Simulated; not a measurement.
# Pr2Ni2Sr6, a composed functional: a self-consistent calculation at fixed positions

Program: an electronic-structure code (development build), plane waves with its own PAW datasets. The cell is a known structure type with other elements put in, at an estimated volume. It was generated, and needn't be a real material.

## Input

Lengths are in Å, energies in eV and positions fractional. Keys for the starting density, mixing and convergence are left out.

```yaml
crystal:
  lattice:
    - [3.50123549, 2.02143835, 5.61246439]
    - [-3.50123549, 2.02143835, 5.61246439]
    - [0.0, -4.0428777, 5.61246439]
  atoms:
    - { symbol: Pr, position: [0.25, 0.25, 0.25] }
    - { symbol: Pr, position: [0.75, 0.75, 0.75] }
    - { symbol: Ni, position: [0.0, 0.0, 0.0] }
    - { symbol: Ni, position: [0.5, 0.5, 0.5] }
    - { symbol: Sr, position: [0.6942, 0.8058, 0.25] }
    - { symbol: Sr, position: [0.25, 0.6942, 0.8058] }
    - { symbol: Sr, position: [0.8058, 0.25, 0.6942] }
    - { symbol: Sr, position: [0.3058, 0.1942, 0.75] }
    - { symbol: Sr, position: [0.75, 0.3058, 0.1942] }
    - { symbol: Sr, position: [0.1942, 0.75, 0.3058] }
kpoints:
  mp_grid: { grid: [3, 3, 3], shift: [0.0, 0.0, 0.0] }
magnetization:
  spin_polarized: false
scf:
  occupations: { method: fermi_dirac }
  lower_state_search: "off"
hamiltonian:
  pseudopotentials: { kind: paw }
  xc: { exchange: { b88: 0.35, rpbe: 0.65 }, correlation: pbesol }
basis:
  ecutwfc: 420
```

## Result

- Free energy: -46973.5842 eV per cell, -4697.3584 eV per atom (its zero depends on the PAW datasets)
- Energy extrapolated to zero smearing: -46972.9996 eV per cell
- Valence electrons: 122
- k-points at the start of the run: 6
- Spin: not polarised

Electrons near each atom are the smooth valence density's integral over a sphere (radii in Å: Pr 1.40, Ni 1.38, Sr 1.40). The spheres may overlap, only waves up to 11 Å⁻¹ are summed, and the values aren't ionic charges.

| Atom | Electrons |
|---|---|
| Pr 1 | 10.65 |
| Pr 2 | 10.65 |
| Ni 3 | 18.12 |
| Ni 4 | 18.12 |
| Sr 5 | 8.46 |
| Sr 6 | 8.46 |
| Sr 7 | 8.46 |
| Sr 8 | 8.46 |
| Sr 9 | 8.46 |
| Sr 10 | 8.46 |

Long-wave Fourier components of the smooth valence density, as its integral over the cell times exp(-iG·r), in electrons:

| h k l | d, Å | Re | Im |
|---|---|---|---|
| 1 0 1 | 4.921 | 26.6 | 0.00 |
| 0 1 1 | 4.921 | 26.6 | 0.00 |
| 1 1 0 | 4.921 | 26.6 | 0.00 |
| 0 1 -1 | 3.501 | 30.6 | 0.00 |
| 1 0 -1 | 3.501 | 30.6 | 0.00 |
| 1 -1 0 | 3.501 | 30.6 | 0.00 |
| 1 1 2 | 3.458 | 33.0 | 0.00 |
| 2 1 1 | 3.458 | 33.0 | 0.00 |
| 1 2 1 | 3.458 | 33.0 | 0.00 |
| 1 0 2 | 2.971 | 12.1 | 0.00 |
| 2 0 1 | 2.971 | -12.1 | 0.00 |
| 0 1 2 | 2.971 | -12.1 | 0.00 |
| 1 2 0 | 2.971 | -12.1 | 0.00 |
| 2 1 0 | 2.971 | 12.1 | 0.00 |

This state isn't known to be the ground state.
